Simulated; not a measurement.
# Fe2Cr4O8, PBE +U: a self-consistent calculation at fixed positions

Program: an electronic-structure code (development build), plane waves with its own PAW datasets. The cell is a known structure type with other elements put in, at an estimated volume. It was generated, and needn't be a real material.

## Input

Lengths are in Å, energies in eV and positions fractional. Keys for the starting density, mixing and convergence are left out.

```yaml
crystal:
  lattice:
    - [0.0, 4.13478358, 4.13478358]
    - [4.13478358, 0.0, 4.13478358]
    - [4.13478358, 4.13478358, 0.0]
  atoms:
    - { symbol: Fe, position: [0.125, 0.125, 0.125] }
    - { symbol: Fe, position: [0.875, 0.875, 0.875] }
    - { symbol: Cr, position: [0.5, 0.5, 0.5] }
    - { symbol: Cr, position: [0.0, 0.5, 0.5] }
    - { symbol: Cr, position: [0.5, 0.5, 0.0] }
    - { symbol: Cr, position: [0.5, 0.0, 0.5] }
    - { symbol: O, position: [0.2611, 0.2611, 0.2611] }
    - { symbol: O, position: [0.2833, 0.7389, 0.7389] }
    - { symbol: O, position: [0.2611, 0.2611, 0.7167] }
    - { symbol: O, position: [0.7389, 0.2833, 0.7389] }
    - { symbol: O, position: [0.7167, 0.2611, 0.2611] }
    - { symbol: O, position: [0.7389, 0.7389, 0.7389] }
    - { symbol: O, position: [0.2611, 0.7167, 0.2611] }
    - { symbol: O, position: [0.7389, 0.7389, 0.2833] }
kpoints:
  mp_grid: { grid: [4, 4, 4], shift: [0.0, 0.0, 0.0] }
magnetization:
  spin_polarized: true
scf:
  occupations: { method: fermi_dirac, width: 0.0461 }
hamiltonian:
  pseudopotentials: { kind: paw }
  xc: pbe
  hubbard:
    projectors: all-electron-ortho-atomic
    sites:
      - { species: Cr, l: d, u_eff: 3.92 }
      - { species: Fe, l: d, u_eff: 1.16 }
basis:
  ecutwfc: 420
```

## Result

- Free energy: -27005.4961 eV per cell, -1928.9640 eV per atom (its zero depends on the PAW datasets)
- Energy extrapolated to zero smearing: -27005.4960 eV per cell
- Valence electrons: 136
- k-points at the start of the run: 36 (the crystal's symmetry wasn't imposed)
- Spin: collinear
- Total spin moment of the cell: about 4.0 μB

Electrons near each atom are the smooth valence density's integral over a sphere (radii in Å: Fe 1.40, Cr 1.40, O 0.95). The spheres may overlap, only waves up to 11 Å⁻¹ are summed, and the values aren't ionic charges. The spin moments are the program's own, from other spheres that don't overlap.

| Atom | Electrons | Spin moment, μB |
|---|---|---|
| Fe 1 | 15.90 | -3.14 |
| Fe 2 | 15.90 | -3.14 |
| Cr 3 | 14.20 | 2.44 |
| Cr 4 | 14.20 | 2.44 |
| Cr 5 | 14.21 | 2.44 |
| Cr 6 | 14.21 | 2.44 |
| O 7 | 5.81 | -0.08 |
| O 8 | 5.81 | -0.08 |
| O 9 | 5.81 | -0.08 |
| O 10 | 5.81 | -0.08 |
| O 11 | 5.81 | -0.08 |
| O 12 | 5.81 | -0.08 |
| O 13 | 5.81 | -0.08 |
| O 14 | 5.81 | -0.08 |

Long-wave Fourier components of the smooth valence density, as its integral over the cell times exp(-iG·r), in electrons:

| h k l | d, Å | Re | Im |
|---|---|---|---|
| 0 0 1 | 4.774 | -8.34 | 0.00 |
| 0 1 0 | 4.774 | -8.34 | 0.00 |
| 1 0 0 | 4.774 | -8.34 | 0.00 |
| 1 1 1 | 4.774 | 8.34 | 0.00 |
| 0 1 1 | 4.135 | 0.00 | 0.06 |
| 1 1 0 | 4.135 | 0.00 | -0.06 |
| 0 1 -1 | 2.924 | 23.0 | 0.00 |
| 1 0 -1 | 2.924 | 23.1 | 0.00 |
| 1 1 2 | 2.924 | -23.0 | 0.00 |
| 1 2 1 | 2.924 | -23.1 | 0.00 |
| 1 -1 0 | 2.924 | 23.0 | 0.00 |
| 2 1 1 | 2.924 | -23.0 | 0.00 |
| 0 1 2 | 2.493 | -29.6 | 0.10 |
| 0 2 1 | 2.493 | -29.6 | 0.10 |

This state isn't known to be the ground state.
